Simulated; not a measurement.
# CoO, PBEsol: a self-consistent calculation at fixed positions

Program: an electronic-structure code (development build), plane waves with its own PAW datasets. The cell is a known structure type with other elements put in, then strained and with its atoms displaced. It was generated, and needn't be a real material.

## Input

Lengths are in Å, energies in eV and positions fractional. Keys for the starting density, mixing and convergence are left out.

```yaml
crystal:
  lattice:
    - [0.01425, 2.055912, 2.073115]
    - [1.981287, 0.030061, 2.057304]
    - [2.02142, 2.080234, -0.010072]
  atoms:
    - { symbol: Co, position: [0.008964, 0.987681, 0.997228] }
    - { symbol: O, position: [0.533757, 0.477728, 0.475784] }
kpoints:
  mp_grid: { grid: [8, 8, 7], shift: [0.0, 0.5, 0.0] }
magnetization:
  spin_polarized: false
scf:
  occupations: { method: gaussian, width: 0.0302 }
  lower_state_search: "off"
hamiltonian:
  pseudopotentials: { kind: paw }
  xc: pbesol
basis:
  ecutwfc: 420
```

## Result

- Free energy: -5652.0188 eV per cell, -2826.0094 eV per atom (its zero depends on the PAW datasets)
- Energy extrapolated to zero smearing: -5652.0180 eV per cell
- Valence electrons: 23
- k-points at the start of the run: 224
- Spin: not polarised

Electrons near each atom are the smooth valence density's integral over a sphere (radii in Å: Co 1.39, O 0.95). The spheres may overlap, only waves up to 11 Å⁻¹ are summed, and the values aren't ionic charges.

| Atom | Electrons |
|---|---|
| Co 1 | 17.16 |
| O 2 | 5.69 |

Long-wave Fourier components of the smooth valence density, as its integral over the cell times exp(-iG·r), in electrons:

| h k l | d, Å | Re | Im |
|---|---|---|---|
| 0 0 1 | 2.383 | 7.40 | -0.38 |
| 1 1 1 | 2.367 | 7.34 | 0.13 |
| 1 0 0 | 2.344 | 7.36 | 0.16 |
| 0 1 0 | 2.320 | 7.26 | 0.33 |
| 1 1 0 | 2.070 | 13.0 | -0.01 |
| 1 0 1 | 2.053 | 12.9 | -0.56 |
| 0 1 1 | 1.994 | 12.4 | 1.75 |
| 2 1 1 | 1.460 | 8.54 | -0.34 |
| 0 1 -1 | 1.455 | 8.51 | 0.39 |
| 1 1 2 | 1.450 | 8.43 | 0.76 |
| 1 0 -1 | 1.445 | 8.32 | -1.08 |
| 1 2 1 | 1.427 | 8.19 | 1.12 |
| 1 -1 0 | 1.411 | 7.97 | -1.41 |
| 1 1 -1 | 1.250 | 4.36 | 0.26 |

This state isn't known to be the ground state.
